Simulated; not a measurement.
# Au2Sb2Ba2, r2SCAN: a self-consistent calculation at fixed positions

Program: an electronic-structure code (development build), plane waves with its own PAW datasets. The cell is a known structure type with other elements put in, at an estimated volume. It was generated, and needn't be a real material.

## Input

Lengths are in Å, energies in eV and positions fractional. Keys for the starting density, mixing and convergence are left out.

```yaml
crystal:
  lattice:
    - [2.383828, 4.128907, 0.0]
    - [-2.383828, 4.128907, 0.0]
    - [0.0, 0.0, 9.045438]
  atoms:
    - { symbol: Au, position: [0.0, 0.0, 0.0] }
    - { symbol: Au, position: [0.0, 0.0, 0.5] }
    - { symbol: Sb, position: [0.3333, 0.3334, 0.75] }
    - { symbol: Sb, position: [0.6666, 0.6667, 0.25] }
    - { symbol: Ba, position: [0.3333, 0.3334, 0.25] }
    - { symbol: Ba, position: [0.6666, 0.6667, 0.75] }
kpoints:
  mp_grid: { grid: [4, 4, 2], shift: [0.0, 0.0, 0.0] }
magnetization:
  spin_polarized: false
scf:
  occupations: { method: methfessel_paxton, width: 0.0206 }
  lower_state_search: "off"
hamiltonian:
  pseudopotentials: { kind: paw }
  xc: r2scan
basis:
  ecutwfc: 500
```

## Result

- Free energy: -51250.9161 eV per cell, -8541.8194 eV per atom (its zero depends on the PAW datasets)
- Energy extrapolated to zero smearing: -51250.9158 eV per cell
- Valence electrons: 88
- k-points at the start of the run: 14
- Spin: not polarised

Electrons near each atom are the smooth valence density's integral over a sphere (radii in Å: Au 1.40, Sb 1.40, Ba 1.40). The spheres may overlap, only waves up to 11 Å⁻¹ are summed, and the values aren't ionic charges.

| Atom | Electrons |
|---|---|
| Au 1 | 17.72 |
| Au 2 | 17.72 |
| Sb 3 | 13.32 |
| Sb 4 | 13.32 |
| Ba 5 | 7.65 |
| Ba 6 | 7.65 |

Long-wave Fourier components of the smooth valence density, as its integral over the cell times exp(-iG·r), in electrons:

| h k l | d, Å | Re | Im |
|---|---|---|---|
| 0 0 2 | 4.523 | -4.70 | 0.00 |
| 0 1 0 | 4.129 | 12.9 | 0.01 |
| 1 0 0 | 4.129 | 12.9 | -0.01 |
| 1 1 0 | 4.129 | 12.9 | 0.00 |
| 0 1 1 | 3.756 | 9.84 | 0.00 |
| 0 1 -1 | 3.756 | -9.84 | 0.00 |
| 1 0 1 | 3.756 | 9.84 | 0.00 |
| 1 0 -1 | 3.756 | -9.84 | 0.00 |
| 1 1 1 | 3.756 | -9.84 | 0.00 |
| 1 1 -1 | 3.756 | 9.84 | 0.00 |
| 0 1 2 | 3.049 | 36.4 | 0.00 |
| 0 1 -2 | 3.049 | 36.4 | 0.00 |
| 1 0 2 | 3.049 | 36.4 | 0.00 |
| 1 0 -2 | 3.049 | 36.4 | 0.00 |

This state isn't known to be the ground state.
